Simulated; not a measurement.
# Mn6Zn2N2, a composed functional: a self-consistent calculation at fixed positions

Program: an electronic-structure code (development build), plane waves with its own PAW datasets. The cell is a slab in vacuum. It was generated, and needn't be a real material.

## Input

Lengths are in Å, energies in eV and positions fractional. Keys for the starting density, mixing and convergence are left out.

```yaml
crystal:
  lattice:
    - [3.725416, 0.0, 0.0]
    - [-0.000448, -3.763118, 0.0]
    - [0.0, 0.0, 22.78797912]
  atoms:
    - { symbol: Mn, position: [0.996389, 0.512361, 0.37300368] }
    - { symbol: Mn, position: [0.015736, 0.504442, 0.54362151] }
    - { symbol: Mn, position: [0.514048, 0.485524, 0.45869393] }
    - { symbol: Mn, position: [0.52502, 0.506889, 0.62678929] }
    - { symbol: Mn, position: [0.515821, 0.976308, 0.37711907] }
    - { symbol: Mn, position: [0.508766, 0.004332, 0.54335392] }
    - { symbol: Zn, position: [0.011434, 0.980127, 0.45796014] }
    - { symbol: Zn, position: [0.017133, 0.018463, 0.62699632] }
    - { symbol: "N", position: [0.484195, 0.493885, 0.37846904] }
    - { symbol: "N", position: [0.521406, 0.510351, 0.54464825] }
kpoints:
  mp_grid: { grid: [5, 5, 1], shift: [0.5, 0.5, 0.0] }
magnetization:
  spin_polarized: false
scf:
  occupations: { method: fermi_dirac, width: 0.0809 }
  lower_state_search: "off"
hamiltonian:
  pseudopotentials: { kind: paw }
  xc: { exchange: { rpbe: 0.44, rpw86: 0.56 }, correlation: pbe }
efield:
  axis: 3
  dipole_correction: true
basis:
  ecutwfc: 420
```

## Result

- Free energy: -30933.6919 eV per cell, -3093.3692 eV per atom (its zero depends on the PAW datasets)
- Energy extrapolated to zero smearing: -30933.4878 eV per cell
- Valence electrons: 124
- k-points at the start of the run: 13
- Spin: not polarised

Electrons near each atom are the smooth valence density's integral over a sphere (radii in Å: Mn 1.40, Zn 1.40, N 1.02). The spheres may overlap, only waves up to 11 Å⁻¹ are summed, and the values aren't ionic charges.

| Atom | Electrons |
|---|---|
| Mn 1 | 15.14 |
| Mn 2 | 15.39 |
| Mn 3 | 15.31 |
| Mn 4 | 14.67 |
| Mn 5 | 15.16 |
| Mn 6 | 15.33 |
| Zn 7 | 11.61 |
| Zn 8 | 11.39 |
| N 9 | 5.29 |
| N 10 | 5.37 |

Long-wave Fourier components of the smooth valence density, as its integral over the cell times exp(-iG·r), in electrons:

| h k l | d, Å | Re | Im |
|---|---|---|---|
| 0 0 1 | 22.788 | -103 | -2.83 |
| 0 0 2 | 11.394 | 51.3 | 3.14 |
| 0 0 3 | 7.596 | 1.17 | 0.00 |
| 0 0 4 | 5.697 | -28.9 | -5.35 |
| 0 0 5 | 4.558 | 24.6 | 10.2 |
| 0 0 6 | 3.798 | -1.33 | -12.1 |
| 0 1 0 | 3.763 | -12.3 | 2.30 |
| 1 0 0 | 3.725 | -11.9 | 2.22 |
| 0 1 1 | 3.713 | 12.2 | -0.94 |
| 0 1 -1 | 3.713 | 7.88 | -2.51 |
| 1 0 1 | 3.677 | 10.4 | -1.26 |
| 1 0 -1 | 3.677 | 9.94 | -2.05 |
| 0 1 2 | 3.573 | -7.72 | -0.28 |
| 0 1 -2 | 3.573 | -1.75 | 0.95 |

This state isn't known to be the ground state.
